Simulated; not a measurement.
# Ti2Cr2S4, PBEsol with spin-orbit coupling: a self-consistent calculation at fixed positions

Program: an electronic-structure code (development build), plane waves with its own PAW datasets. The cell is a known structure type with other elements put in, at an estimated volume. It was generated, and needn't be a real material.

## Input

Lengths are in Å, energies in eV and positions fractional. Keys for the starting density, mixing and convergence are left out.

```yaml
crystal:
  lattice:
    - [0.0, 5.36776103, 0.0]
    - [5.36776103, 0.0, 0.0]
    - [2.68388052, 2.68388052, -5.28910706]
  atoms:
    - { symbol: Ti, position: [0.0, 0.0, 0.0], spin: 1, spin_axis: [0.41227, 0.41227, -0.81245] }
    - { symbol: Ti, position: [0.75, 0.25, 0.5], spin: -1, spin_axis: [0.41227, 0.41227, -0.81245] }
    - { symbol: Cr, position: [0.5, 0.5, 0.0], spin: 3, spin_axis: [0.41227, 0.41227, -0.81245] }
    - { symbol: Cr, position: [0.25, 0.75, 0.5], spin: -3, spin_axis: [0.41227, 0.41227, -0.81245] }
    - { symbol: S, position: [0.375, 0.3824, 0.75] }
    - { symbol: S, position: [0.6176, 0.125, 0.25] }
    - { symbol: S, position: [0.875, 0.8676, 0.75] }
    - { symbol: S, position: [0.1324, 0.625, 0.25] }
kpoints:
  mp_grid: { grid: [4, 4, 4], shift: [0.0, 0.0, 0.5] }
magnetization:
  noncollinear: true
  spin_orbit: true
scf:
  occupations: { method: fermi_dirac }
hamiltonian:
  pseudopotentials: { kind: paw_fr }
  xc: pbesol
basis:
  ecutwfc: 420
```

## Result

- Free energy: -15191.8988 eV per cell, -1898.9873 eV per atom (its zero depends on the PAW datasets)
- Energy extrapolated to zero smearing: -15191.7629 eV per cell
- Valence electrons: 76
- k-points at the start of the run: 40
- Spin: spinor wavefunctions
- Total spin moment of the cell: about (-0.1, 0.1, 0.0) μB

Electrons near each atom are the smooth valence density's integral over a sphere (radii in Å: Ti 1.40, Cr 1.40, S 1.32). The spheres may overlap, only waves up to 11 Å⁻¹ are summed, and the values aren't ionic charges. The spin moments are the program's own, under a smooth weight round each atom that overlaps its neighbours', so an atom can show some of a neighbour's spin and they needn't add up to the total.

| Atom | Electrons | Spin moment (x, y, z), μB |
|---|---|---|
| Ti 1 | 11.11 | -0.01, 0.03, -0.01 |
| Ti 2 | 11.11 | -0.03, 0.01, 0.01 |
| Cr 3 | 13.52 | 1.12, 1.13, -2.21 |
| Cr 4 | 13.52 | -1.13, -1.12, 2.21 |
| S 5 | 5.64 | 0.00, 0.00, 0.00 |
| S 6 | 5.64 | 0.00, 0.00, 0.00 |
| S 7 | 5.64 | 0.00, 0.00, 0.00 |
| S 8 | 5.64 | 0.00, 0.00, 0.00 |

Long-wave Fourier components of the smooth valence density, as its integral over the cell times exp(-iG·r), in electrons:

| h k l | d, Å | Re | Im |
|---|---|---|---|
| 0 1 1 | 4.787 | -2.45 | -2.45 |
| 1 0 1 | 4.787 | -2.45 | 2.45 |
| 0 1 0 | 4.787 | -2.45 | 2.45 |
| 1 0 0 | 4.787 | -2.45 | -2.45 |
| 1 1 2 | 3.084 | 33.9 | -11.0 |
| 1 -1 1 | 3.084 | 33.9 | 11.0 |
| 1 -1 -1 | 3.084 | 33.9 | -11.0 |
| 1 1 0 | 3.084 | 33.9 | 11.0 |
| 0 1 2 | 2.947 | -1.94 | 1.94 |
| 1 0 2 | 2.947 | -1.94 | -1.94 |
| 0 1 -1 | 2.947 | -1.94 | -1.94 |
| 1 0 -1 | 2.947 | -1.94 | 1.94 |
| 0 2 1 | 2.684 | 22.2 | 0.00 |
| 2 0 1 | 2.684 | 22.2 | 0.00 |

This state isn't known to be the ground state.
